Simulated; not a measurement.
# Ge2Se4, r2SCAN: a self-consistent calculation at fixed positions

Program: an electronic-structure code (development build), plane waves with its own PAW datasets. The cell is disordered. It was generated, and needn't be a real material.

## Input

Lengths are in Å, energies in eV and positions fractional. Keys for the starting density, mixing and convergence are left out.

```yaml
crystal:
  lattice:
    - [5.026015, -0.612951, 0.509461]
    - [0.147853, 5.556244, 0.776588]
    - [-0.972804, 0.871953, 5.935868]
  atoms:
    - { symbol: Ge, position: [0.4138, 0.578639, 0.452876] }
    - { symbol: Se, position: [0.214897, 0.053447, 0.582132] }
    - { symbol: Se, position: [0.920878, 0.808432, 0.248129] }
    - { symbol: Se, position: [0.199237, 0.516655, 0.934578] }
    - { symbol: Se, position: [0.712705, 0.814645, 0.78286] }
    - { symbol: Ge, position: [0.702675, 0.30488, 0.188541] }
kpoints:
  mp_grid: { grid: [4, 4, 3], shift: [0.0, 0.0, 0.5] }
magnetization:
  spin_polarized: false
scf:
  occupations: { method: methfessel_paxton, width: 0.0455 }
  lower_state_search: "off"
hamiltonian:
  pseudopotentials: { kind: paw }
  xc: r2scan
basis:
  ecutwfc: 500
```

## Result

- Free energy: -30514.8849 eV per cell, -5085.8141 eV per atom (its zero depends on the PAW datasets)
- Energy extrapolated to zero smearing: -30514.8847 eV per cell
- Valence electrons: 92
- k-points at the start of the run: 26
- Spin: not polarised

Electrons near each atom are the smooth valence density's integral over a sphere (radii in Å: Ge 1.40, Se 1.40). The spheres may overlap, only waves up to 11 Å⁻¹ are summed, and the values aren't ionic charges.

| Atom | Electrons |
|---|---|
| Ge 1 | 12.37 |
| Se 2 | 14.70 |
| Se 3 | 14.72 |
| Se 4 | 14.77 |
| Se 5 | 14.65 |
| Ge 6 | 12.34 |

Long-wave Fourier components of the smooth valence density, as the integral over the cell of the density times exp(-iG·r), in electrons:

| h k l | d, Å | Re | Im |
|---|---|---|---|
| 0 0 1 | 5.837 | -3.33 | -2.58 |
| 0 1 0 | 5.389 | -4.91 | 17.0 |
| 1 0 0 | 5.064 | 2.59 | -1.46 |
| 0 1 1 | 4.627 | -20.1 | 6.26 |
| 1 0 -1 | 3.941 | -4.35 | 16.7 |
| 1 -1 0 | 3.808 | 17.6 | 3.00 |
| 1 0 1 | 3.719 | 20.8 | 6.09 |
| 1 -1 -1 | 3.596 | 1.15 | 1.79 |
| 1 1 0 | 3.583 | 3.52 | 13.7 |
| 0 1 -1 | 3.517 | -6.47 | -8.51 |
| 1 1 1 | 3.260 | 1.14 | -3.32 |
| 0 0 2 | 2.919 | -6.60 | 1.40 |
| 0 1 2 | 2.915 | -30.4 | -27.0 |
| 1 -1 1 | 2.895 | -29.7 | 14.8 |

This state isn't known to be the ground state.
